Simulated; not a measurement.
# BaNiCd2O5, a composed functional: a self-consistent calculation at fixed positions

Program: an electronic-structure code (development build), plane waves with its own PAW datasets. The cell is a known structure type with other elements put in, at an estimated volume. It was generated, and needn't be a real material.

## Input

Lengths are in Å, energies in eV and positions fractional. Keys for the starting density, mixing and convergence are left out.

```yaml
crystal:
  lattice:
    - [0.0, 5.660476, 0.0]
    - [3.696897, 0.0, 0.0]
    - [1.848449, 2.830238, -5.561513]
  atoms:
    - { symbol: Ba, position: [0.0, 0.0, 0.0] }
    - { symbol: Ni, position: [0.5, 0.5, 0.0] }
    - { symbol: Cd, position: [0.7029, 0.2029, 0.5942] }
    - { symbol: Cd, position: [0.2971, 0.7971, 0.4058] }
    - { symbol: O, position: [0.112, 0.352, 0.296] }
    - { symbol: O, position: [0.592, 0.352, 0.296] }
    - { symbol: O, position: [0.888, 0.648, 0.704] }
    - { symbol: O, position: [0.408, 0.648, 0.704] }
    - { symbol: O, position: [0.5, 0.0, 0.0] }
kpoints:
  mp_grid: { grid: [4, 5, 3], shift: [0.5, 0.5, 0.0] }
magnetization:
  spin_polarized: false
scf:
  occupations: { method: gaussian, width: 0.135 }
  lower_state_search: "off"
hamiltonian:
  pseudopotentials: { kind: paw }
  xc: { exchange: { rpbe: 0.45, slater: 0.55 }, correlation: pbe }
basis:
  ecutwfc: 420
```

## Result

- Free energy: -30704.0287 eV per cell, -3411.5587 eV per atom (its zero depends on the PAW datasets)
- Energy extrapolated to zero smearing: -30703.9974 eV per cell
- Valence electrons: 98
- k-points at the start of the run: 30
- Spin: not polarised

Electrons near each atom are the smooth valence density's integral over a sphere (radii in Å: Ba 1.40, Ni 1.38, Cd 1.40, O 0.95). The spheres may overlap, only waves up to 11 Å⁻¹ are summed, and the values aren't ionic charges.

| Atom | Electrons |
|---|---|
| Ba 1 | 7.36 |
| Ni 2 | 18.18 |
| Cd 3 | 18.80 |
| Cd 4 | 18.80 |
| O 5 | 5.51 |
| O 6 | 5.51 |
| O 7 | 5.51 |
| O 8 | 5.51 |
| O 9 | 5.69 |

Long-wave Fourier components of the smooth valence density, as its integral over the cell times exp(-iG·r), in electrons:

| h k l | d, Å | Re | Im |
|---|---|---|---|
| 0 0 1 | 5.561 | -6.55 | 0.00 |
| 1 0 0 | 5.045 | -25.6 | 0.00 |
| 1 0 1 | 5.045 | -25.6 | 0.00 |
| 0 1 0 | 3.508 | -8.10 | 0.00 |
| 0 1 1 | 3.508 | -8.10 | 0.00 |
| 1 0 2 | 3.102 | 7.93 | 0.00 |
| 1 0 -1 | 3.102 | 7.93 | 0.00 |
| 1 -1 0 | 3.095 | -13.6 | 0.00 |
| 1 1 1 | 3.095 | -13.6 | 0.00 |
| 2 0 1 | 2.830 | 29.1 | 0.00 |
| 0 0 2 | 2.781 | 15.5 | 0.00 |
| 1 1 0 | 2.705 | 31.8 | 0.00 |
| 1 1 2 | 2.705 | 31.8 | 0.00 |
| 1 -1 1 | 2.705 | 31.8 | 0.00 |

This state isn't known to be the ground state.
